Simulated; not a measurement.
# Bi10Tb2, PBE: a self-consistent calculation at fixed positions

Program: an electronic-structure code (development build), plane waves with its own PAW datasets. The cell is a known structure type with other elements put in, at an estimated volume. It was generated, and needn't be a real material.

## Input

Lengths are in Å, energies in eV and positions fractional. Keys for the starting density, mixing and convergence are left out.

```yaml
crystal:
  lattice:
    - [3.32331101, 5.75613951, 0.0]
    - [-3.32331101, 5.75613951, 0.0]
    - [0.0, 0.0, 10.35037258]
  atoms:
    - { symbol: Bi, position: [0.3333, 0.3334, 0.0] }
    - { symbol: Bi, position: [0.3333, 0.3334, 0.5] }
    - { symbol: Bi, position: [0.6666, 0.6667, 0.0] }
    - { symbol: Bi, position: [0.6666, 0.6667, 0.5] }
    - { symbol: Tb, position: [0.0, 0.0, 0.0], spin: 6.0 }
    - { symbol: Tb, position: [0.0, 0.0, 0.5], spin: 6.0 }
    - { symbol: Bi, position: [0.5, 0.5, 0.25] }
    - { symbol: Bi, position: [0.5, 0.5, 0.75] }
    - { symbol: Bi, position: [0.5, 0.0, 0.25] }
    - { symbol: Bi, position: [0.5, 0.0, 0.75] }
    - { symbol: Bi, position: [0.0, 0.5, 0.25] }
    - { symbol: Bi, position: [0.0, 0.5, 0.75] }
kpoints:
  mp_grid: { grid: [3, 3, 2], shift: [0.0, 0.0, 0.0] }
magnetization:
  spin_polarized: true
scf:
  occupations: { method: methfessel_paxton, width: 0.0537 }
hamiltonian:
  pseudopotentials: { kind: paw }
  xc: pbe
basis:
  ecutwfc: 420
```

## Result

- Free energy: -143850.9163 eV per cell, -11987.5764 eV per atom (its zero depends on the PAW datasets)
- Energy extrapolated to zero smearing: -143850.9148 eV per cell
- Valence electrons: 188
- k-points at the start of the run: 10 (the crystal's symmetry wasn't imposed)
- Spin: collinear
- Total spin moment of the cell: about 11.2 μB

Electrons near each atom are the smooth valence density's integral over a sphere (radii in Å: Bi 1.40, Tb 1.40). The spheres may overlap, only waves up to 11 Å⁻¹ are summed, and the values aren't ionic charges. The spin moments are the program's own, from other spheres that don't overlap.

| Atom | Electrons | Spin moment, μB |
|---|---|---|
| Bi 1 | 12.87 | -0.01 |
| Bi 2 | 12.87 | -0.01 |
| Bi 3 | 12.87 | -0.01 |
| Bi 4 | 12.87 | -0.01 |
| Tb 5 | 16.59 | 5.59 |
| Tb 6 | 16.59 | 5.59 |
| Bi 7 | 12.82 | 0.00 |
| Bi 8 | 12.82 | 0.00 |
| Bi 9 | 12.82 | -0.01 |
| Bi 10 | 12.82 | -0.01 |
| Bi 11 | 12.82 | -0.01 |
| Bi 12 | 12.82 | -0.01 |

Long-wave Fourier components of the smooth valence density, as its integral over the cell times exp(-iG·r), in electrons:

| h k l | d, Å | Re | Im |
|---|---|---|---|
| 1 0 0 | 5.756 | -17.3 | -0.01 |
| 0 1 0 | 5.756 | -17.3 | 0.01 |
| 1 1 0 | 5.756 | -17.3 | 0.00 |
| 0 0 2 | 5.175 | 7.62 | 0.00 |
| 0 1 2 | 3.849 | 26.9 | 0.01 |
| 0 1 -2 | 3.849 | 26.9 | 0.01 |
| 1 0 2 | 3.849 | 26.9 | -0.01 |
| 1 0 -2 | 3.849 | 26.9 | -0.01 |
| 1 1 2 | 3.849 | 26.9 | 0.00 |
| 1 1 -2 | 3.849 | 26.9 | 0.00 |
| 1 -1 0 | 3.323 | 42.0 | 0.02 |
| 1 2 0 | 3.323 | 42.1 | -0.01 |
| 2 1 0 | 3.323 | 42.0 | 0.01 |
| 2 0 0 | 2.878 | 52.3 | -0.01 |

This state isn't known to be the ground state. An open f shell has many self-consistent states, and a run often ends in a higher one.
